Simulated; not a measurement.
# I2Cl4Cu2S2, a composed functional: a self-consistent calculation at fixed positions

Program: an electronic-structure code (development build), plane waves with its own PAW datasets. The cell is a known structure type with other elements put in, then strained and with its atoms displaced. It was generated, and needn't be a real material.

## Input

Lengths are in Å, energies in eV and positions fractional. Keys for the starting density, mixing and convergence are left out.

```yaml
crystal:
  lattice:
    - [3.932659, -0.00142, 0.034335]
    - [1.968616, -6.553781, 0.004923]
    - [-0.074371, -0.016466, -8.82421]
  atoms:
    - { symbol: I, position: [0.284372, 0.358868, 0.756056] }
    - { symbol: I, position: [0.688549, 0.575365, 0.251852] }
    - { symbol: Cl, position: [0.332685, 0.275146, 0.438764] }
    - { symbol: Cl, position: [0.596873, 0.721438, 0.89869] }
    - { symbol: Cl, position: [0.590521, 0.708768, 0.526084] }
    - { symbol: Cl, position: [0.371111, 0.278503, 0.029525] }
    - { symbol: Cu, position: [0.060335, 0.004147, 0.514548] }
    - { symbol: Cu, position: [0.018199, 0.998883, 0.997324] }
    - { symbol: S, position: [0.959714, 0.130048, 0.735486] }
    - { symbol: S, position: [0.082363, 0.894185, 0.250214] }
kpoints:
  mp_grid: { grid: [5, 3, 2], shift: [0.5, 0.5, 0.0] }
magnetization:
  spin_polarized: false
scf:
  occupations: { method: fermi_dirac }
  lower_state_search: "off"
hamiltonian:
  pseudopotentials: { kind: paw }
  xc: { exchange: { b88: 0.49, pbe: 0.51 }, correlation: pbe }
basis:
  ecutwfc: 420
```

## Result

- Free energy: -34436.6687 eV per cell, -3443.6669 eV per atom (its zero depends on the PAW datasets)
- Energy extrapolated to zero smearing: -34436.5539 eV per cell
- Valence electrons: 112
- k-points at the start of the run: 16
- Spin: not polarised

Electrons near each atom are the smooth valence density's integral over a sphere (radii in Å: I 1.40, Cl 1.28, Cu 1.40, S 1.32). The spheres may overlap, only waves up to 11 Å⁻¹ are summed, and the values aren't ionic charges.

| Atom | Electrons |
|---|---|
| I 1 | 15.07 |
| I 2 | 14.89 |
| Cl 3 | 6.15 |
| Cl 4 | 6.12 |
| Cl 5 | 6.17 |
| Cl 6 | 6.18 |
| Cu 7 | 18.51 |
| Cu 8 | 18.23 |
| S 9 | 5.53 |
| S 10 | 5.14 |

Long-wave Fourier components of the smooth valence density, as its integral over the cell times exp(-iG·r), in electrons:

| h k l | d, Å | Re | Im |
|---|---|---|---|
| 0 0 1 | 8.823 | -0.82 | 3.13 |
| 0 1 0 | 6.553 | 15.6 | -5.58 |
| 0 1 1 | 5.270 | 15.9 | 4.00 |
| 0 1 -1 | 5.251 | -15.8 | -5.32 |
| 0 0 2 | 4.412 | 13.8 | 3.06 |
| 1 1 0 | 3.767 | 18.9 | -13.8 |
| 1 0 0 | 3.766 | 17.0 | -11.2 |
| 0 1 2 | 3.666 | 39.9 | -2.34 |
| 0 1 -2 | 3.653 | 42.4 | 5.93 |
| 1 0 -1 | 3.486 | -15.2 | 1.07 |
| 1 1 -1 | 3.484 | 13.8 | 11.2 |
| 1 1 1 | 3.446 | -11.3 | 2.22 |
| 1 0 1 | 3.442 | 16.2 | 5.84 |
| 0 2 0 | 3.276 | 20.3 | 0.30 |

This state isn't known to be the ground state.
